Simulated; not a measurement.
# TeSr, a composed functional: a self-consistent calculation at fixed positions

Program: an electronic-structure code (development build), plane waves with its own PAW datasets. The cell is a known structure type with other elements put in, at an estimated volume. It was generated, and needn't be a real material.

## Input

Lengths are in Å, energies in eV and positions fractional. Keys for the starting density, mixing and convergence are left out.

```yaml
crystal:
  lattice:
    - [0.0, 3.213145, 3.213145]
    - [3.213145, 0.0, 3.213145]
    - [3.213145, 3.213145, 0.0]
  atoms:
    - { symbol: Te, position: [0.0, 0.0, 0.0] }
    - { symbol: Sr, position: [0.5, 0.5, 0.5] }
kpoints:
  mp_grid: { grid: [5, 5, 5], shift: [0.0, 0.0, 0.0] }
magnetization:
  spin_polarized: false
scf:
  occupations: { method: fermi_dirac, width: 0.078 }
  lower_state_search: "off"
hamiltonian:
  pseudopotentials: { kind: paw }
  xc: { exchange: r2scan, correlation: pbe }
basis:
  ecutwfc: 500
```

## Result

- Free energy: -10553.2447 eV per cell, -5276.6223 eV per atom (its zero depends on the PAW datasets)
- Energy extrapolated to zero smearing: -10553.2447 eV per cell
- Valence electrons: 26
- k-points at the start of the run: 10
- Spin: not polarised

Electrons near each atom are the smooth valence density's integral over a sphere (radii in Å: Te 1.40, Sr 1.40). The spheres may overlap, only waves up to 11 Å⁻¹ are summed, and the values aren't ionic charges.

| Atom | Electrons |
|---|---|
| Te 1 | 14.32 |
| Sr 2 | 8.05 |

Long-wave Fourier components of the smooth valence density, as its integral over the cell times exp(-iG·r), in electrons:

| h k l | d, Å | Re | Im |
|---|---|---|---|
| 0 1 0 | 3.710 | 5.44 | 0.00 |
| 1 0 0 | 3.710 | 5.44 | 0.00 |
| 1 1 1 | 3.710 | 5.44 | 0.00 |
| 0 0 1 | 3.710 | 5.44 | 0.00 |
| 0 1 1 | 3.213 | 15.0 | 0.00 |
| 1 0 1 | 3.213 | 15.0 | 0.00 |
| 1 1 0 | 3.213 | 15.0 | 0.00 |
| 1 1 2 | 2.272 | 10.0 | 0.00 |
| 1 2 1 | 2.272 | 10.0 | 0.00 |
| 1 -1 0 | 2.272 | 10.0 | 0.00 |
| 2 1 1 | 2.272 | 10.0 | 0.00 |
| 0 1 -1 | 2.272 | 10.0 | 0.00 |
| 1 0 -1 | 2.272 | 10.0 | 0.00 |
| 1 2 2 | 1.938 | 3.47 | 0.00 |

This state isn't known to be the ground state.
